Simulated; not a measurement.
# Fe2As2Mn2, PBE: a self-consistent calculation at fixed positions

Program: an electronic-structure code (development build), plane waves with its own PAW datasets. The cell is strained, with displaced atoms. It was generated, and needn't be a real material.

## Input

Lengths are in Å, energies in eV and positions fractional. Keys for the starting density, mixing and convergence are left out.

```yaml
crystal:
  lattice:
    - [3.702983, 0.006073, -0.004916]
    - [0.006073, 3.706683, -0.000717]
    - [-0.007873, -0.001148, 5.932414]
  atoms:
    - { symbol: Fe, position: [0.019877, 0.954975, 0.989462] }
    - { symbol: Fe, position: [0.520387, 0.52069, 0.992514] }
    - { symbol: As, position: [0.985291, 0.537308, 0.744447] }
    - { symbol: As, position: [0.536598, 0.96919, 0.217406] }
    - { symbol: Mn, position: [0.019374, 0.483932, 0.350696] }
    - { symbol: Mn, position: [0.472232, 0.968586, 0.68861] }
kpoints:
  mp_grid: { grid: [5, 5, 3], shift: [0.0, 0.0, 0.0] }
magnetization:
  spin_polarized: false
scf:
  occupations: { method: fermi_dirac }
  lower_state_search: "off"
hamiltonian:
  pseudopotentials: { kind: paw }
  xc: pbe
basis:
  ecutwfc: 420
```

## Result

- Free energy: -26468.9946 eV per cell, -4411.4991 eV per atom (its zero depends on the PAW datasets)
- Energy extrapolated to zero smearing: -26468.8097 eV per cell
- Valence electrons: 92
- k-points at the start of the run: 38
- Spin: not polarised

Electrons near each atom are the smooth valence density's integral over a sphere (radii in Å: Fe 1.40, As 1.40, Mn 1.40). The spheres may overlap, only waves up to 11 Å⁻¹ are summed, and the values aren't ionic charges.

| Atom | Electrons |
|---|---|
| Fe 1 | 16.58 |
| Fe 2 | 16.54 |
| As 3 | 14.82 |
| As 4 | 14.69 |
| Mn 5 | 14.37 |
| Mn 6 | 14.56 |

Long-wave Fourier components of the smooth valence density, as its integral over the cell times exp(-iG·r), in electrons:

| h k l | d, Å | Re | Im |
|---|---|---|---|
| 0 0 1 | 5.932 | 18.3 | 3.55 |
| 0 1 0 | 3.707 | -0.49 | 11.2 |
| 1 0 0 | 3.703 | 0.36 | 0.23 |
| 1 0 -1 | 3.145 | -6.84 | -0.07 |
| 0 1 -1 | 3.144 | 8.01 | 6.49 |
| 0 1 1 | 3.143 | 0.82 | 3.57 |
| 1 0 1 | 3.138 | -2.69 | 3.99 |
| 0 0 2 | 2.966 | -6.89 | 0.59 |
| 1 1 0 | 2.624 | -15.9 | -2.71 |
| 1 -1 0 | 2.615 | -15.5 | -1.04 |
| 1 1 -1 | 2.402 | 23.8 | -0.35 |
| 1 1 1 | 2.398 | 28.3 | 0.65 |
| 1 -1 -1 | 2.395 | 18.2 | -3.66 |
| 1 -1 1 | 2.392 | 33.7 | -4.94 |

This state isn't known to be the ground state.
